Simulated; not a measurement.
# Sn2ZnNa6, PBE: a self-consistent calculation at fixed positions

Program: an electronic-structure code (development build), plane waves with its own PAW datasets. The cell is disordered. It was generated, and needn't be a real material.

## Input

Lengths are in Å, energies in eV and positions fractional. Keys for the starting density, mixing and convergence are left out.

```yaml
crystal:
  lattice:
    - [8.485484, -0.618111, -0.395976]
    - [0.644632, 6.218025, 0.558086]
    - [-0.284738, 1.65117, 5.443722]
  atoms:
    - { symbol: Sn, position: [0.148736, 0.942492, 0.917886] }
    - { symbol: Sn, position: [0.086496, 0.280522, 0.378962] }
    - { symbol: Zn, position: [0.838824, 0.047816, 0.648714] }
    - { symbol: Na, position: [0.839557, 0.756932, 0.194204] }
    - { symbol: Na, position: [0.509348, 0.9469, 0.793315] }
    - { symbol: Na, position: [0.711198, 0.285345, 0.109623] }
    - { symbol: Na, position: [0.41387, 0.705465, 0.375897] }
    - { symbol: Na, position: [0.337512, 0.353038, 0.938674] }
    - { symbol: Na, position: [0.976897, 0.560454, 0.788898] }
kpoints:
  mp_grid: { grid: [2, 3, 4], shift: [0.5, 0.0, 0.0] }
magnetization:
  spin_polarized: false
scf:
  occupations: { method: fermi_dirac }
  lower_state_search: "off"
hamiltonian:
  pseudopotentials: { kind: paw }
  xc: pbe
basis:
  ecutwfc: 420
```

## Result

- Free energy: -24285.6420 eV per cell, -2698.4047 eV per atom (its zero depends on the PAW datasets)
- Energy extrapolated to zero smearing: -24285.5717 eV per cell
- Valence electrons: 94
- k-points at the start of the run: 12
- Spin: not polarised

Electrons near each atom are the smooth valence density's integral over a sphere (radii in Å: Sn 1.40, Zn 1.40, Na 1.40). The spheres may overlap, only waves up to 11 Å⁻¹ are summed, and the values aren't ionic charges.

| Atom | Electrons |
|---|---|
| Sn 1 | 12.18 |
| Sn 2 | 12.14 |
| Zn 3 | 11.04 |
| Na 4 | 8.28 |
| Na 5 | 8.27 |
| Na 6 | 8.26 |
| Na 7 | 8.21 |
| Na 8 | 8.26 |
| Na 9 | 8.28 |

Long-wave Fourier components of the smooth valence density, as its integral over the cell times exp(-iG·r), in electrons:

| h k l | d, Å | Re | Im |
|---|---|---|---|
| 1 0 0 | 8.437 | 15.5 | -1.91 |
| 0 1 0 | 5.822 | 10.9 | -3.55 |
| 0 0 1 | 5.250 | 9.94 | 6.45 |
| 1 1 0 | 4.967 | -1.09 | -1.35 |
| 0 1 1 | 4.915 | -1.28 | 15.6 |
| 1 0 -1 | 4.753 | -6.01 | -5.12 |
| 1 -1 0 | 4.634 | 0.98 | 9.57 |
| 1 -1 -1 | 4.369 | -3.88 | -20.5 |
| 2 0 0 | 4.218 | 2.15 | 7.41 |
| 1 0 1 | 4.211 | -1.06 | -2.01 |
| 1 1 1 | 4.135 | -7.81 | 5.51 |
| 2 1 0 | 3.543 | -18.2 | 3.62 |
| 2 0 -1 | 3.528 | -7.58 | -14.2 |
| 0 1 -1 | 3.330 | 1.29 | -13.4 |

This state isn't known to be the ground state.
